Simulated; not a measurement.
# Na2ZnPb, LDA: a self-consistent calculation at fixed positions

Program: an electronic-structure code (development build), plane waves with its own PAW datasets. The cell is a known structure type with other elements put in, then strained and with its atoms displaced. It was generated, and needn't be a real material.

## Input

Lengths are in Å, energies in eV and positions fractional. Keys for the starting density, mixing and convergence are left out.

```yaml
crystal:
  lattice:
    - [0.053752, 3.467058, 3.384026]
    - [3.532084, 0.009868, 3.427911]
    - [3.489994, 3.468852, 0.051958]
  atoms:
    - { symbol: Na, position: [0.506412, 0.489469, 0.490624] }
    - { symbol: Zn, position: [0.735424, 0.740568, 0.76745] }
    - { symbol: Pb, position: [0.004111, 0.002105, 0.00537] }
    - { symbol: Na, position: [0.249445, 0.252906, 0.253235] }
kpoints:
  mp_grid: { grid: [5, 5, 5], shift: [0.0, 0.5, 0.5] }
magnetization:
  spin_polarized: false
scf:
  occupations: { method: fermi_dirac }
  lower_state_search: "off"
hamiltonian:
  pseudopotentials: { kind: paw }
  xc: lda
basis:
  ecutwfc: 420
```

## Result

- Free energy: -17782.1222 eV per cell, -4445.5306 eV per atom (its zero depends on the PAW datasets)
- Energy extrapolated to zero smearing: -17782.1134 eV per cell
- Valence electrons: 44
- k-points at the start of the run: 63
- Spin: not polarised

Electrons near each atom are the smooth valence density's integral over a sphere (radii in Å: Na 1.40, Zn 1.40, Pb 1.40). The spheres may overlap, only waves up to 11 Å⁻¹ are summed, and the values aren't ionic charges.

| Atom | Electrons |
|---|---|
| Na 1 | 8.37 |
| Zn 2 | 11.17 |
| Pb 3 | 12.18 |
| Na 4 | 8.43 |

Long-wave Fourier components of the smooth valence density, as its integral over the cell times exp(-iG·r), in electrons:

| h k l | d, Å | Re | Im |
|---|---|---|---|
| 1 1 1 | 4.018 | 2.98 | -3.67 |
| 0 1 0 | 4.003 | 1.63 | 1.71 |
| 0 0 1 | 3.938 | 3.15 | 1.49 |
| 1 0 0 | 3.935 | 1.39 | 2.32 |
| 0 1 1 | 3.483 | -0.50 | 1.20 |
| 1 0 1 | 3.463 | -0.48 | -0.09 |
| 1 1 0 | 3.379 | -0.46 | -1.39 |
| 1 1 2 | 2.460 | 25.2 | -0.59 |
| 1 2 1 | 2.460 | 25.2 | 0.84 |
| 1 -1 0 | 2.452 | 25.2 | -0.34 |
| 2 1 1 | 2.421 | 24.9 | 0.50 |
| 0 1 -1 | 2.416 | 24.8 | 1.41 |
| 1 0 -1 | 2.392 | 24.6 | 1.06 |
| 1 2 2 | 2.112 | -1.19 | -0.59 |

This state isn't known to be the ground state.
